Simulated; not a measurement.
# SrO6GeTe, r2SCAN: a self-consistent calculation at fixed positions

Program: an electronic-structure code (development build), plane waves with its own PAW datasets. The cell is strained, with displaced atoms. It was generated, and needn't be a real material.

## Input

Lengths are in Å, energies in eV and positions fractional. Keys for the starting density, mixing and convergence are left out.

```yaml
crystal:
  lattice:
    - [2.590349, 4.513445, -0.023509]
    - [-2.631185, 4.537021, -0.011021]
    - [-0.013321, -0.021267, 5.564124]
  atoms:
    - { symbol: Sr, position: [0.024949, 0.988033, 0.988786] }
    - { symbol: O, position: [0.388846, 0.594051, 0.315469] }
    - { symbol: O, position: [0.013802, 0.375848, 0.323887] }
    - { symbol: O, position: [0.648182, 0.981492, 0.323872] }
    - { symbol: O, position: [0.014353, 0.628192, 0.698178] }
    - { symbol: O, position: [0.622972, 0.39222, 0.703001] }
    - { symbol: O, position: [0.376218, 0.01915, 0.691433] }
    - { symbol: Ge, position: [0.63269, 0.675797, 0.499691] }
    - { symbol: Te, position: [0.3303, 0.326515, 0.50323] }
kpoints:
  mp_grid: { grid: [4, 4, 3], shift: [0.0, 0.0, 0.0] }
magnetization:
  spin_polarized: false
scf:
  occupations: { method: tetrahedron }
  lower_state_search: "off"
hamiltonian:
  pseudopotentials: { kind: paw }
  xc: r2scan
basis:
  ecutwfc: 500
```

## Result

- Free energy: -18265.3441 eV per cell, -2029.4827 eV per atom (its zero depends on the PAW datasets)
- Valence electrons: 76
- k-points at the start of the run: 26
- Spin: not polarised

Electrons near each atom are the smooth valence density's integral over a sphere (radii in Å: Sr 1.40, O 0.95, Ge 1.40, Te 1.40). The spheres may overlap, only waves up to 11 Å⁻¹ are summed, and the values aren't ionic charges.

| Atom | Electrons |
|---|---|
| Sr 1 | 7.95 |
| O 2 | 5.85 |
| O 3 | 5.84 |
| O 4 | 5.73 |
| O 5 | 5.74 |
| O 6 | 5.74 |
| O 7 | 5.86 |
| Ge 8 | 13.95 |
| Te 9 | 15.45 |

Long-wave Fourier components of the smooth valence density, as the integral over the cell of the density times exp(-iG·r), in electrons:

| h k l | d, Å | Re | Im |
|---|---|---|---|
| 0 0 1 | 5.564 | -30.2 | 1.56 |
| 0 1 0 | 4.540 | -9.46 | -0.23 |
| 1 1 0 | 4.525 | -8.69 | 0.31 |
| 1 0 0 | 4.505 | -10.9 | -3.14 |
| 1 1 -1 | 3.524 | 16.6 | -0.22 |
| 0 1 1 | 3.518 | 16.4 | 0.96 |
| 0 1 -1 | 3.517 | 15.9 | 0.12 |
| 1 0 -1 | 3.515 | 17.6 | 0.60 |
| 1 1 1 | 3.498 | 17.2 | 0.49 |
| 1 0 1 | 3.488 | 19.2 | 0.59 |
| 0 0 2 | 2.782 | 3.63 | 2.41 |
| 1 2 0 | 2.622 | 6.72 | 1.89 |
| 1 -1 0 | 2.611 | 11.6 | 1.93 |
| 2 1 0 | 2.602 | 8.70 | 4.17 |

This state isn't known to be the ground state.
